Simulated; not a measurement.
# Cs2Ru2Cd2Te6, a composed functional: a self-consistent calculation at fixed positions

Program: an electronic-structure code (development build), plane waves with its own PAW datasets. The cell is a known structure type with other elements put in, at an estimated volume. It was generated, and needn't be a real material.

## Input

Lengths are in Å, energies in eV and positions fractional. Keys for the starting density, mixing and convergence are left out.

```yaml
crystal:
  lattice:
    - [4.318939, 0.0, 0.0]
    - [2.159469, -8.183533, 0.0]
    - [0.0, 0.0, -11.343531]
  atoms:
    - { symbol: Cs, position: [0.74838, 0.50324, 0.25] }
    - { symbol: Cs, position: [0.25162, 0.49676, 0.75] }
    - { symbol: Ru, position: [0.0, 0.0, 0.5] }
    - { symbol: Ru, position: [0.0, 0.0, 0.0] }
    - { symbol: Cd, position: [0.45883, 0.08234, 0.25] }
    - { symbol: Cd, position: [0.54117, 0.91766, 0.75] }
    - { symbol: Te, position: [0.37814, 0.24372, 0.4571] }
    - { symbol: Te, position: [0.62186, 0.75628, 0.9571] }
    - { symbol: Te, position: [0.62186, 0.75628, 0.5429] }
    - { symbol: Te, position: [0.37814, 0.24372, 0.0429] }
    - { symbol: Te, position: [0.0632, 0.8736, 0.25] }
    - { symbol: Te, position: [0.9368, 0.1264, 0.75] }
kpoints:
  mp_grid: { grid: [4, 3, 2], shift: [0.5, 0.0, 0.5] }
magnetization:
  spin_polarized: false
scf:
  occupations: { method: fermi_dirac }
  lower_state_search: "off"
hamiltonian:
  pseudopotentials: { kind: paw }
  xc: { exchange: r2scan, correlation: pbe }
basis:
  ecutwfc: 500
```

## Result

- Free energy: -81656.7572 eV per cell, -6804.7298 eV per atom (its zero depends on the PAW datasets)
- Energy extrapolated to zero smearing: -81656.5601 eV per cell
- Valence electrons: 186
- k-points at the start of the run: 6
- Spin: not polarised

Electrons near each atom are the smooth valence density's integral over a sphere (radii in Å: Cs 1.40, Ru 1.40, Cd 1.40, Te 1.40). The spheres may overlap, only waves up to 11 Å⁻¹ are summed, and the values aren't ionic charges.

| Atom | Electrons |
|---|---|
| Cs 1 | 6.70 |
| Cs 2 | 6.70 |
| Ru 3 | 14.62 |
| Ru 4 | 14.62 |
| Cd 5 | 18.84 |
| Cd 6 | 18.84 |
| Te 7 | 14.10 |
| Te 8 | 14.10 |
| Te 9 | 14.10 |
| Te 10 | 14.10 |
| Te 11 | 14.15 |
| Te 12 | 14.15 |

Long-wave Fourier components of the smooth valence density, as its integral over the cell times exp(-iG·r), in electrons:

| h k l | d, Å | Re | Im |
|---|---|---|---|
| 0 1 0 | 8.184 | 70.2 | 0.00 |
| 0 1 1 | 6.637 | -12.6 | 0.00 |
| 0 1 -1 | 6.637 | 12.6 | 0.00 |
| 0 0 2 | 5.672 | -0.84 | 0.00 |
| 0 1 2 | 4.662 | -8.42 | 0.00 |
| 0 1 -2 | 4.662 | -8.42 | 0.00 |
| 1 0 0 | 4.176 | -19.2 | 0.00 |
| 1 1 0 | 4.176 | -19.2 | 0.00 |
| 0 2 0 | 4.092 | 2.28 | 0.00 |
| 1 1 1 | 3.919 | 16.2 | 0.00 |
| 1 1 -1 | 3.919 | -16.2 | 0.00 |
| 1 0 1 | 3.919 | -16.2 | 0.00 |
| 1 0 -1 | 3.919 | 16.2 | 0.00 |
| 0 2 1 | 3.849 | -5.22 | 0.00 |

This state isn't known to be the ground state.
